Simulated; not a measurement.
# Cr4Sn8, r2SCAN +U: a self-consistent calculation at fixed positions

Program: an electronic-structure code (development build), plane waves with its own PAW datasets. The cell is a crystal's, with a point defect. It was generated, and needn't be a real material.

## Input

Lengths are in Å, energies in eV and positions fractional. Keys for the starting density, mixing and convergence are left out.

```yaml
crystal:
  lattice:
    - [-0.036212, 5.575134, 0.040474]
    - [0.039878, -2.718656, 9.533248]
    - [4.833971, 2.756095, 0.03135]
  atoms:
    - { symbol: Cr, position: [0.120134, 0.268881, 0.985143] }
    - { symbol: Cr, position: [0.823304, 0.766679, 0.030319] }
    - { symbol: Cr, position: [0.097953, 0.250379, 0.497902] }
    - { symbol: Sn, position: [0.405339, 0.745396, 0.50707] }
    - { symbol: Sn, position: [0.355828, 0.85595, 0.015731] }
    - { symbol: Sn, position: [0.66017, 0.181983, 0.946384] }
    - { symbol: Sn, position: [0.824965, 0.650871, 0.469284] }
    - { symbol: Sn, position: [0.718812, 0.318672, 0.515309] }
    - { symbol: Sn, position: [0.839964, 0.03244, 0.323427] }
    - { symbol: Cr, position: [0.142516, 0.990097, 0.638265] }
    - { symbol: Sn, position: [0.384099, 0.481637, 0.193675] }
    - { symbol: Sn, position: [0.108043, 0.513337, 0.772854] }
kpoints:
  mp_grid: { grid: [4, 2, 4], shift: [0.5, 0.5, 0.5] }
magnetization:
  spin_polarized: false
scf:
  occupations: { method: fermi_dirac }
  lower_state_search: "off"
hamiltonian:
  pseudopotentials: { kind: paw }
  xc: r2scan
  hubbard:
    projectors: all-electron-ortho-atomic
    sites: [{ species: Cr, l: d, u: 5.08, j: 0.55 }]
basis:
  ecutwfc: 500
```

## Result

- Free energy: -61811.7827 eV per cell, -5150.9819 eV per atom (its zero depends on the PAW datasets)
- Energy extrapolated to zero smearing: -61811.6826 eV per cell
- Valence electrons: 168
- k-points at the start of the run: 16
- Spin: not polarised

Electrons near each atom are the smooth valence density's integral over a sphere (radii in Å: Cr 1.40, Sn 1.40). The spheres may overlap, only waves up to 11 Å⁻¹ are summed, and the values aren't ionic charges.

| Atom | Electrons |
|---|---|
| Cr 1 | 13.33 |
| Cr 2 | 13.17 |
| Cr 3 | 13.66 |
| Sn 4 | 12.63 |
| Sn 5 | 12.25 |
| Sn 6 | 12.39 |
| Sn 7 | 12.29 |
| Sn 8 | 12.47 |
| Sn 9 | 12.32 |
| Cr 10 | 12.78 |
| Sn 11 | 12.33 |
| Sn 12 | 12.38 |

Eigenvalues of the Hubbard occupation matrices (for one spin):

- Cr 1 3d: 0.08 0.12 0.75 0.80 0.87
- Cr 2 3d: 0.15 0.17 0.39 0.92 0.94
- Cr 3 3d: 0.12 0.17 0.70 0.82 0.85
- Cr 10 3d: 0.05 0.08 0.36 0.96 0.96

Long-wave Fourier components of the smooth valence density, as its integral over the cell times exp(-iG·r), in electrons:

| h k l | d, Å | Re | Im |
|---|---|---|---|
| 0 1 0 | 9.553 | -0.12 | -5.41 |
| 0 0 1 | 4.852 | -6.97 | 0.31 |
| 0 2 0 | 4.776 | -23.0 | 2.74 |
| 1 0 0 | 4.723 | 18.1 | -3.33 |
| 1 -1 0 | 4.699 | 3.81 | 19.7 |
| 1 0 1 | 4.678 | 4.21 | 6.57 |
| 1 -1 1 | 4.645 | 8.86 | -15.9 |
| 0 1 1 | 4.334 | 8.83 | 1.31 |
| 0 1 -1 | 4.318 | -0.59 | 1.27 |
| 1 1 0 | 3.883 | 3.07 | -9.96 |
| 1 1 1 | 3.864 | -4.95 | 15.0 |
| 1 -2 0 | 3.845 | -15.5 | -7.79 |
| 1 -2 1 | 3.809 | -7.33 | 7.13 |
| 0 2 1 | 3.412 | -4.83 | 9.77 |

A later search on this cell and these settings reached a lower state, so the state above isn't the ground state.
